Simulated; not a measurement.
# InS3, BLYP: a self-consistent calculation at fixed positions

Program: an electronic-structure code (development build), plane waves with its own PAW datasets. The system is an isolated atom, molecule or cluster in a periodic box.

## Input

Lengths are in Å, energies in eV and positions fractional. Keys for the starting density, mixing and convergence are left out.

```yaml
crystal:
  lattice:
    - [15.551483, 0.0, 0.0]
    - [0.0, 15.551483, 0.0]
    - [0.0, 0.0, 15.551483]
  atoms:
    - { symbol: In, position: [0.5, 0.5, 0.5] }
    - { symbol: S, position: [0.650573244, 0.5, 0.5] }
    - { symbol: S, position: [0.424713378, 0.630400254, 0.5] }
    - { symbol: S, position: [0.424713378, 0.369599746, 0.5] }
kpoints:
  mp_grid: { grid: [1, 1, 1], shift: [0.0, 0.0, 0.0] }
magnetization:
  spin_polarized: false
scf:
  occupations: { method: gaussian, width: 0.0805 }
  lower_state_search: "off"
hamiltonian:
  pseudopotentials: { kind: paw }
  xc: blyp
basis:
  ecutwfc: 420
```

## Result

- Free energy: -8329.9823 eV per cell, -2082.4956 eV per atom (its zero depends on the PAW datasets)
- Energy extrapolated to zero smearing: -8329.8988 eV per cell
- Valence electrons: 31
- k-points at the start of the run: 1
- Spin: not polarised

Electrons near each atom are the smooth valence density's integral over a sphere (radii in Å: In 1.40, S 1.32). The spheres may overlap, only waves up to 11 Å⁻¹ are summed, and the values aren't ionic charges.

| Atom | Electrons |
|---|---|
| In 1 | 11.66 |
| S 2 | 5.01 |
| S 3 | 5.01 |
| S 4 | 5.01 |

Long-wave Fourier components of the smooth valence density, as its integral over the cell times exp(-iG·r), in electrons:

| h k l | d, Å | Re | Im |
|---|---|---|---|
| 0 0 1 | 15.552 | -30.1 | 0.00 |
| 0 1 0 | 15.552 | -26.3 | 0.00 |
| 1 0 0 | 15.552 | -26.3 | -0.59 |
| 0 1 1 | 10.997 | 25.6 | 0.00 |
| 0 1 -1 | 10.997 | 25.6 | 0.00 |
| 1 0 1 | 10.997 | 25.6 | 0.57 |
| 1 0 -1 | 10.997 | 25.6 | 0.57 |
| 1 1 0 | 10.997 | 22.3 | -1.08 |
| 1 -1 0 | 10.997 | 22.3 | -1.08 |
| 1 1 1 | 8.979 | -21.7 | 1.04 |
| 1 1 -1 | 8.979 | -21.7 | 1.04 |
| 1 -1 1 | 8.979 | -21.7 | 1.04 |
| 1 -1 -1 | 8.979 | -21.7 | 1.04 |
| 0 0 2 | 7.776 | 27.5 | 0.00 |

This state isn't known to be the ground state.
